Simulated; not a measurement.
# LuO6RuBa2, a composed functional: a self-consistent calculation at fixed positions

Program: an electronic-structure code (development build), plane waves with its own PAW datasets. The cell is strained, with displaced atoms. It was generated, and needn't be a real material.

## Input

Lengths are in Å, energies in eV and positions fractional. Keys for the starting density, mixing and convergence are left out.

```yaml
crystal:
  lattice:
    - [-0.178534, 4.152644, 4.245017]
    - [4.213105, -0.128269, 4.194751]
    - [4.089914, 3.979187, -0.005078]
  atoms:
    - { symbol: Lu, position: [0.009033, 0.00348, 0.005665] }
    - { symbol: O, position: [0.74623, 0.245974, 0.274355] }
    - { symbol: O, position: [0.273601, 0.736853, 0.250675] }
    - { symbol: O, position: [0.248711, 0.75805, 0.744282] }
    - { symbol: O, position: [0.737136, 0.272859, 0.699683] }
    - { symbol: O, position: [0.268107, 0.228333, 0.721411] }
    - { symbol: O, position: [0.721485, 0.763003, 0.241019] }
    - { symbol: Ru, position: [0.498398, 0.498476, 0.496981] }
    - { symbol: Ba, position: [0.244698, 0.247721, 0.236468] }
    - { symbol: Ba, position: [0.739999, 0.726545, 0.738809] }
kpoints:
  mp_grid: { grid: [4, 4, 4], shift: [0.5, 0.0, 0.0] }
magnetization:
  spin_polarized: false
scf:
  occupations: { method: fermi_dirac }
  lower_state_search: "off"
hamiltonian:
  pseudopotentials: { kind: paw }
  xc: { exchange: { rpw86: 0.36, pbe: 0.64 }, correlation: vwn5 }
basis:
  ecutwfc: 420
```

## Result

- Free energy: -36327.6064 eV per cell, -3632.7606 eV per atom (its zero depends on the PAW datasets)
- Energy extrapolated to zero smearing: -36327.4748 eV per cell
- Valence electrons: 97
- k-points at the start of the run: 32
- Spin: not polarised

Electrons near each atom are the smooth valence density's integral over a sphere (radii in Å: Lu 1.40, O 0.95, Ru 1.40, Ba 1.40). The spheres may overlap, only waves up to 11 Å⁻¹ are summed, and the values aren't ionic charges.

| Atom | Electrons |
|---|---|
| Lu 1 | 23.34 |
| O 2 | 5.71 |
| O 3 | 5.75 |
| O 4 | 5.68 |
| O 5 | 5.74 |
| O 6 | 5.71 |
| O 7 | 5.68 |
| Ru 8 | 15.58 |
| Ba 9 | 7.39 |
| Ba 10 | 7.39 |

Long-wave Fourier components of the smooth valence density, as its integral over the cell times exp(-iG·r), in electrons:

| h k l | d, Å | Re | Im |
|---|---|---|---|
| 1 0 0 | 5.000 | 5.20 | -1.40 |
| 0 1 0 | 4.922 | 7.94 | -0.53 |
| 0 0 1 | 4.730 | 5.03 | -1.27 |
| 1 1 1 | 4.724 | 7.11 | -2.77 |
| 0 1 1 | 4.232 | 31.3 | 1.02 |
| 1 1 0 | 4.222 | 31.5 | -4.06 |
| 1 0 1 | 4.122 | 31.9 | -2.95 |
| 1 -1 0 | 3.065 | 24.9 | -1.01 |
| 1 0 -1 | 3.008 | 24.5 | -2.26 |
| 1 2 1 | 2.970 | 23.9 | -0.67 |
| 2 1 1 | 2.964 | 24.3 | -3.51 |
| 0 1 -1 | 2.935 | 24.3 | 3.01 |
| 1 1 2 | 2.852 | 23.1 | 1.26 |
| 1 -1 -1 | 2.610 | 4.72 | 0.56 |

This state isn't known to be the ground state.
